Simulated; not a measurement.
# InSiTe3, a composed functional: a self-consistent calculation at fixed positions

Program: an electronic-structure code (development build), plane waves with its own PAW datasets. The cell is strained, with displaced atoms. It was generated, and needn't be a real material.

## Input

Lengths are in Å, energies in eV and positions fractional. Keys for the starting density, mixing and convergence are left out.

```yaml
crystal:
  lattice:
    - [3.290348, 5.89959, -0.27978]
    - [-3.449705, 5.991595, -0.099363]
    - [-0.181929, -0.220733, 6.753362]
  atoms:
    - { symbol: In, position: [0.282559, 0.384737, 0.479848] }
    - { symbol: Si, position: [0.981196, 0.001144, 0.299837] }
    - { symbol: Te, position: [0.979088, 0.633844, 0.195089] }
    - { symbol: Te, position: [0.36864, 0.98528, 0.266869] }
    - { symbol: Te, position: [0.658968, 0.310614, 0.246841] }
kpoints:
  mp_grid: { grid: [3, 3, 3], shift: [0.0, 0.0, 0.0] }
magnetization:
  spin_polarized: false
scf:
  occupations: { method: fermi_dirac }
  lower_state_search: "off"
hamiltonian:
  pseudopotentials: { kind: paw }
  xc: { exchange: { slater: 0.61, pbe: 0.39 }, correlation: lda }
basis:
  ecutwfc: 420
```

## Result

- Free energy: -26885.9833 eV per cell, -5377.1967 eV per atom (its zero depends on the PAW datasets)
- Energy extrapolated to zero smearing: -26885.9149 eV per cell
- Valence electrons: 65
- k-points at the start of the run: 14
- Spin: not polarised

Electrons near each atom are the smooth valence density's integral over a sphere (radii in Å: In 1.40, Si 1.40, Te 1.40). The spheres may overlap, only waves up to 11 Å⁻¹ are summed, and the values aren't ionic charges.

| Atom | Electrons |
|---|---|
| In 1 | 11.49 |
| Si 2 | 3.52 |
| Te 3 | 14.14 |
| Te 4 | 14.07 |
| Te 5 | 14.34 |

Long-wave Fourier components of the smooth valence density, as the integral over the cell of the density times exp(-iG·r), in electrons:

| h k l | d, Å | Re | Im |
|---|---|---|---|
| 0 0 1 | 6.735 | -8.63 | -45.8 |
| 1 1 0 | 5.934 | -7.97 | 10.4 |
| 0 1 0 | 5.931 | -5.99 | -8.51 |
| 1 0 0 | 5.782 | -2.63 | -7.14 |
| 1 1 -1 | 4.605 | 0.65 | -7.45 |
| 1 0 -1 | 4.569 | 4.36 | 9.62 |
| 0 1 1 | 4.486 | 0.03 | 8.17 |
| 0 1 -1 | 4.417 | 5.00 | 10.1 |
| 1 1 1 | 4.314 | 3.51 | -1.93 |
| 1 0 1 | 4.225 | 7.96 | 12.4 |
| 1 2 0 | 3.456 | 2.09 | -32.4 |
| 0 0 2 | 3.368 | -21.5 | -1.80 |
| 2 1 0 | 3.367 | -8.30 | 26.2 |
| 1 -1 0 | 3.365 | -11.5 | -18.7 |

This state isn't known to be the ground state.
